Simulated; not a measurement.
# Rb4As4Si2, a composed functional: a self-consistent calculation at fixed positions

Program: an electronic-structure code (development build), plane waves with its own PAW datasets. The cell is a known structure type with other elements put in, then strained and with its atoms displaced. It was generated, and needn't be a real material.

## Input

Lengths are in Å, energies in eV and positions fractional. Keys for the starting density, mixing and convergence are left out.

```yaml
crystal:
  lattice:
    - [6.947621, -0.014894, -0.019728]
    - [3.489441, -7.257472, -0.064845]
    - [0.017156, -0.045558, -6.005361]
  atoms:
    - { symbol: Rb, position: [0.386766, 0.188835, 0.750741] }
    - { symbol: Rb, position: [0.574085, 0.824361, 0.249773] }
    - { symbol: Rb, position: [0.792318, 0.414262, 0.749089] }
    - { symbol: Rb, position: [0.217436, 0.582288, 0.226463] }
    - { symbol: As, position: [0.281076, 0.79785, 0.752948] }
    - { symbol: As, position: [0.713693, 0.204522, 0.243863] }
    - { symbol: As, position: [0.080138, 0.211045, 0.239975] }
    - { symbol: As, position: [0.91413, 0.800785, 0.750002] }
    - { symbol: Si, position: [0.000483, 0.008425, 0.995119] }
    - { symbol: Si, position: [0.009294, 0.997774, 0.502358] }
kpoints:
  mp_grid: { grid: [3, 3, 3], shift: [0.0, 0.5, 0.5] }
magnetization:
  spin_polarized: false
scf:
  occupations: { method: fermi_dirac, width: 0.0408 }
  lower_state_search: "off"
hamiltonian:
  pseudopotentials: { kind: paw }
  xc: { exchange: { pbe: 0.21, slater: 0.79 }, correlation: pbesol }
basis:
  ecutwfc: 420
```

## Result

- Free energy: -32942.5890 eV per cell, -3294.2589 eV per atom (its zero depends on the PAW datasets)
- Energy extrapolated to zero smearing: -32942.5715 eV per cell
- Valence electrons: 104
- k-points at the start of the run: 14
- Spin: not polarised

Electrons near each atom are the smooth valence density's integral over a sphere (radii in Å: Rb 1.40, As 1.40, Si 1.40). The spheres may overlap, only waves up to 11 Å⁻¹ are summed, and the values aren't ionic charges.

| Atom | Electrons |
|---|---|
| Rb 1 | 7.44 |
| Rb 2 | 7.44 |
| Rb 3 | 7.48 |
| Rb 4 | 7.47 |
| As 5 | 14.13 |
| As 6 | 14.05 |
| As 7 | 14.07 |
| As 8 | 14.07 |
| Si 9 | 3.39 |
| Si 10 | 3.37 |

Long-wave Fourier components of the smooth valence density, as its integral over the cell times exp(-iG·r), in electrons:

| h k l | d, Å | Re | Im |
|---|---|---|---|
| 0 1 0 | 7.249 | 15.3 | -0.88 |
| 1 1 0 | 6.276 | 15.4 | -1.04 |
| 1 0 0 | 6.255 | 15.4 | -1.42 |
| 0 0 1 | 6.005 | 2.67 | 0.23 |
| 0 1 1 | 4.659 | -30.6 | 0.01 |
| 0 1 -1 | 4.590 | 29.8 | -1.43 |
| 1 1 1 | 4.364 | -6.06 | 0.18 |
| 1 0 -1 | 4.335 | -5.95 | -2.39 |
| 1 0 1 | 4.329 | 7.29 | 0.56 |
| 1 1 -1 | 4.314 | 7.33 | 0.28 |
| 1 2 0 | 3.975 | -9.50 | 1.20 |
| 1 -1 0 | 3.959 | -8.62 | 0.92 |
| 0 2 0 | 3.625 | -36.0 | 2.22 |
| 2 1 0 | 3.474 | -7.68 | 0.90 |

This state isn't known to be the ground state.
